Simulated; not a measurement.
# Ba2Na2O6B2, r2SCAN: a self-consistent calculation at fixed positions

Program: an electronic-structure code (development build), plane waves with its own PAW datasets. The cell is strained, with displaced atoms. It was generated, and needn't be a real material.

## Input

Lengths are in Å, energies in eV and positions fractional. Keys for the starting density, mixing and convergence are left out.

```yaml
crystal:
  lattice:
    - [4.932517, 2.835789, 0.151651]
    - [4.817906, -2.638597, 0.202305]
    - [0.743435, 0.07526, -6.123917]
  atoms:
    - { symbol: Ba, position: [0.671223, 0.666877, 0.25222] }
    - { symbol: Ba, position: [0.328749, 0.328784, 0.743144] }
    - { symbol: Na, position: [0.006526, 0.998153, 0.004601] }
    - { symbol: Na, position: [0.996154, 0.017955, 0.504127] }
    - { symbol: O, position: [0.80526, 0.800933, 0.813117] }
    - { symbol: O, position: [0.193664, 0.215025, 0.172814] }
    - { symbol: O, position: [0.80925, 0.39762, 0.710528] }
    - { symbol: O, position: [0.621303, 0.186973, 0.299223] }
    - { symbol: O, position: [0.188588, 0.60438, 0.283475] }
    - { symbol: O, position: [0.407715, 0.806171, 0.715556] }
    - { symbol: B, position: [0.661982, 0.677947, 0.738272] }
    - { symbol: B, position: [0.337665, 0.331441, 0.26027] }
kpoints:
  mp_grid: { grid: [4, 4, 3], shift: [0.0, 0.0, 0.5] }
magnetization:
  spin_polarized: false
scf:
  occupations: { method: fermi_dirac }
  lower_state_search: "off"
hamiltonian:
  pseudopotentials: { kind: paw }
  xc: r2scan
basis:
  ecutwfc: 500
```

## Result

- Free energy: -18646.9247 eV per cell, -1553.9104 eV per atom (its zero depends on the PAW datasets)
- Energy extrapolated to zero smearing: -18646.9247 eV per cell
- Valence electrons: 80
- k-points at the start of the run: 26
- Spin: not polarised

Electrons near each atom are the smooth valence density's integral over a sphere (radii in Å: Ba 1.40, Na 1.40, O 0.95, B 1.15). The spheres may overlap, only waves up to 11 Å⁻¹ are summed, and the values aren't ionic charges.

| Atom | Electrons |
|---|---|
| Ba 1 | 7.37 |
| Ba 2 | 7.38 |
| Na 3 | 8.36 |
| Na 4 | 8.44 |
| O 5 | 5.85 |
| O 6 | 5.84 |
| O 7 | 5.93 |
| O 8 | 5.85 |
| O 9 | 5.96 |
| O 10 | 6.01 |
| B 11 | 6.10 |
| B 12 | 5.48 |

Long-wave Fourier components of the smooth valence density, as its integral over the cell times exp(-iG·r), in electrons:

| h k l | d, Å | Re | Im |
|---|---|---|---|
| 0 0 1 | 6.146 | -1.46 | 0.32 |
| 1 1 0 | 4.858 | 3.87 | -0.73 |
| 1 0 0 | 4.848 | 6.79 | 0.75 |
| 0 1 0 | 4.689 | 5.85 | -0.82 |
| 1 1 1 | 3.977 | 3.19 | -0.75 |
| 1 0 1 | 3.922 | -2.92 | -2.16 |
| 0 1 1 | 3.770 | -3.97 | 1.59 |
| 1 0 -1 | 3.700 | 9.14 | -0.69 |
| 0 1 -1 | 3.688 | 8.79 | 0.56 |
| 1 1 -1 | 3.665 | -13.2 | 0.79 |
| 0 0 2 | 3.073 | -18.7 | -1.09 |
| 2 1 0 | 2.836 | 15.5 | 0.72 |
| 1 2 0 | 2.741 | 15.4 | -1.10 |
| 1 -1 0 | 2.735 | 14.0 | 1.76 |

This state isn't known to be the ground state.
